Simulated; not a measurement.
# Bi4P4O16, r2SCAN: a self-consistent calculation at fixed positions

Program: an electronic-structure code (development build), plane waves with its own PAW datasets. The cell is disordered. It was generated, and needn't be a real material.

## Input

Lengths are in Å, energies in eV and positions fractional. Keys for the starting density, mixing and convergence are left out.

```yaml
crystal:
  lattice:
    - [7.058433, 0.055381, -0.091155]
    - [1.789318, 6.961941, 0.020432]
    - [-0.44468, 0.295075, 6.731333]
  atoms:
    - { symbol: Bi, position: [0.220047, 0.591915, 0.909915] }
    - { symbol: Bi, position: [0.076122, 0.972917, 0.60601] }
    - { symbol: Bi, position: [0.85055, 0.118903, 0.004641] }
    - { symbol: Bi, position: [0.348295, 0.27093, 0.454952] }
    - { symbol: P, position: [0.487721, 0.806666, 0.527476] }
    - { symbol: P, position: [0.425903, 0.19177, 0.04035] }
    - { symbol: P, position: [0.807375, 0.769832, 0.769436] }
    - { symbol: P, position: [0.240855, 0.968248, 0.219796] }
    - { symbol: O, position: [0.540471, 0.413997, 0.740814] }
    - { symbol: O, position: [0.049542, 0.580334, 0.548469] }
    - { symbol: O, position: [0.880509, 0.355723, 0.700299] }
    - { symbol: O, position: [0.876058, 0.365425, 0.282146] }
    - { symbol: O, position: [0.285661, 0.6417, 0.357508] }
    - { symbol: O, position: [0.172996, 0.261044, 0.784412] }
    - { symbol: O, position: [0.710178, 0.174649, 0.627557] }
    - { symbol: O, position: [0.797027, 0.749109, 0.404976] }
    - { symbol: O, position: [0.689516, 0.035387, 0.330326] }
    - { symbol: O, position: [0.59427, 0.413676, 0.158896] }
    - { symbol: O, position: [0.578547, 0.635868, 0.909245] }
    - { symbol: O, position: [0.067309, 0.528911, 0.242058] }
    - { symbol: O, position: [0.532096, 0.033751, 0.755829] }
    - { symbol: O, position: [0.858461, 0.759858, 0.11606] }
    - { symbol: O, position: [0.352205, 0.911508, 0.905276] }
    - { symbol: O, position: [0.566687, 0.868668, 0.142008] }
kpoints:
  mp_grid: { grid: [3, 3, 3], shift: [0.0, 0.0, 0.5] }
magnetization:
  spin_polarized: false
scf:
  occupations: { method: gaussian, width: 0.1443 }
  lower_state_search: "off"
hamiltonian:
  pseudopotentials: { kind: paw }
  xc: r2scan
basis:
  ecutwfc: 500
```

## Result

- Free energy: -61712.9697 eV per cell, -2571.3737 eV per atom (its zero depends on the PAW datasets)
- Energy extrapolated to zero smearing: -61712.8946 eV per cell
- Valence electrons: 176
- k-points at the start of the run: 14
- Spin: not polarised

Electrons near each atom are the smooth valence density's integral over a sphere (radii in Å: Bi 1.40, P 1.39, O 0.95). The spheres may overlap, only waves up to 11 Å⁻¹ are summed, and the values aren't ionic charges.

| Atom | Electrons |
|---|---|
| Bi 1 | 12.46 |
| Bi 2 | 12.57 |
| Bi 3 | 12.44 |
| Bi 4 | 12.43 |
| P 5 | 3.91 |
| P 6 | 4.04 |
| P 7 | 3.96 |
| P 8 | 4.16 |
| O 9 | 5.32 |
| O 10 | 5.31 |
| O 11 | 5.24 |
| O 12 | 5.22 |
| O 13 | 5.36 |
| O 14 | 5.42 |
| O 15 | 5.33 |
| O 16 | 5.23 |
| O 17 | 5.32 |
| O 18 | 5.28 |
| O 19 | 5.26 |
| O 20 | 5.27 |
| O 21 | 5.40 |
| O 22 | 5.29 |
| O 23 | 5.39 |
| O 24 | 5.28 |

Long-wave Fourier components of the smooth valence density, as its integral over the cell times exp(-iG·r), in electrons:

| h k l | d, Å | Re | Im |
|---|---|---|---|
| 0 1 0 | 6.939 | 4.09 | -4.34 |
| 1 0 0 | 6.796 | 0.58 | -0.84 |
| 0 0 1 | 6.723 | 0.83 | 7.93 |
| 1 1 0 | 5.643 | 0.97 | 16.0 |
| 1 0 -1 | 5.007 | -15.3 | 6.88 |
| 0 1 1 | 4.956 | 5.61 | 12.4 |
| 0 1 -1 | 4.710 | -8.20 | 2.60 |
| 1 0 1 | 4.581 | 1.64 | 7.51 |
| 1 1 -1 | 4.393 | 3.16 | -17.1 |
| 1 -1 0 | 4.326 | -8.30 | 8.10 |
| 1 1 1 | 4.255 | 16.0 | 4.86 |
| 1 -1 -1 | 3.793 | -7.01 | 12.1 |
| 1 -1 1 | 3.500 | -3.93 | 16.7 |
| 1 2 0 | 3.477 | 1.16 | -16.4 |

This state isn't known to be the ground state.
